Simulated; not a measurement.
# Pd2Mg2, HSE06: a self-consistent calculation at fixed positions

Program: an electronic-structure code (development build), plane waves with its own PAW datasets. The cell is strained, with displaced atoms. It was generated, and needn't be a real material.

## Input

Lengths are in Å, energies in eV and positions fractional. Keys for the starting density, mixing and convergence are left out.

```yaml
crystal:
  lattice:
    - [6.269573, -0.046587, 0.036663]
    - [-0.023294, 3.069338, 0.008833]
    - [0.018332, 0.008833, 3.118501]
  atoms:
    - { symbol: Pd, position: [0.265831, 0.442136, 0.422227] }
    - { symbol: Pd, position: [0.708056, 0.525095, 0.490555] }
    - { symbol: Mg, position: [0.020271, 0.030612, 0.987215] }
    - { symbol: Mg, position: [0.510976, 0.99339, 0.01587] }
kpoints:
  mp_grid: { grid: [2, 4, 4], shift: [0, 0, 0] }
magnetization:
  spin_polarized: false
scf:
  occupations: { method: fermi_dirac }
hamiltonian:
  pseudopotentials: { kind: paw }
  xc: hse06
basis:
  ecutwfc: 420
```

## Result

The hybrid ran on the mesh above. Its free energy and density were then corrected to a 3×6×6 mesh, by adding the change that a PBE run showed between the two meshes.

- Free energy: -17801.1212 eV per cell, -4450.2803 eV per atom (its zero depends on the PAW datasets)
- Valence electrons: 56
- k-points at the start of the run: 20
- Spin: not polarised

Electrons near each atom are the smooth valence density's integral over a sphere (radii in Å: Pd 1.40, Mg 1.40). The spheres may overlap, only waves up to 11 Å⁻¹ are summed, and the values aren't ionic charges.

| Atom | Electrons |
|---|---|
| Pd 1 | 17.52 |
| Pd 2 | 17.48 |
| Mg 3 | 9.22 |
| Mg 4 | 9.64 |

Long-wave Fourier components of the smooth valence density, as its integral over the cell times exp(-iG·r), in electrons:

| h k l | d, Å | Re | Im |
|---|---|---|---|
| 1 0 0 | 6.269 | -5.91 | -1.01 |
| 2 0 0 | 3.134 | -8.11 | -6.60 |
| 0 0 1 | 3.118 | -8.26 | -6.57 |
| 0 1 0 | 3.069 | -8.67 | -3.47 |
| 1 0 1 | 2.805 | -0.63 | 0.57 |
| 1 0 -1 | 2.779 | 8.15 | -3.25 |
| 1 -1 0 | 2.773 | 9.39 | 1.01 |
| 1 1 0 | 2.740 | -2.06 | -2.29 |
| 2 0 1 | 2.224 | 27.3 | 4.70 |
| 2 -1 0 | 2.210 | 25.9 | -0.61 |
| 2 0 -1 | 2.198 | 25.8 | -3.78 |
| 0 1 1 | 2.194 | 26.0 | 4.49 |
| 0 1 -1 | 2.181 | 28.3 | -3.63 |
| 2 1 0 | 2.176 | 27.5 | 1.21 |

This state isn't known to be the ground state.
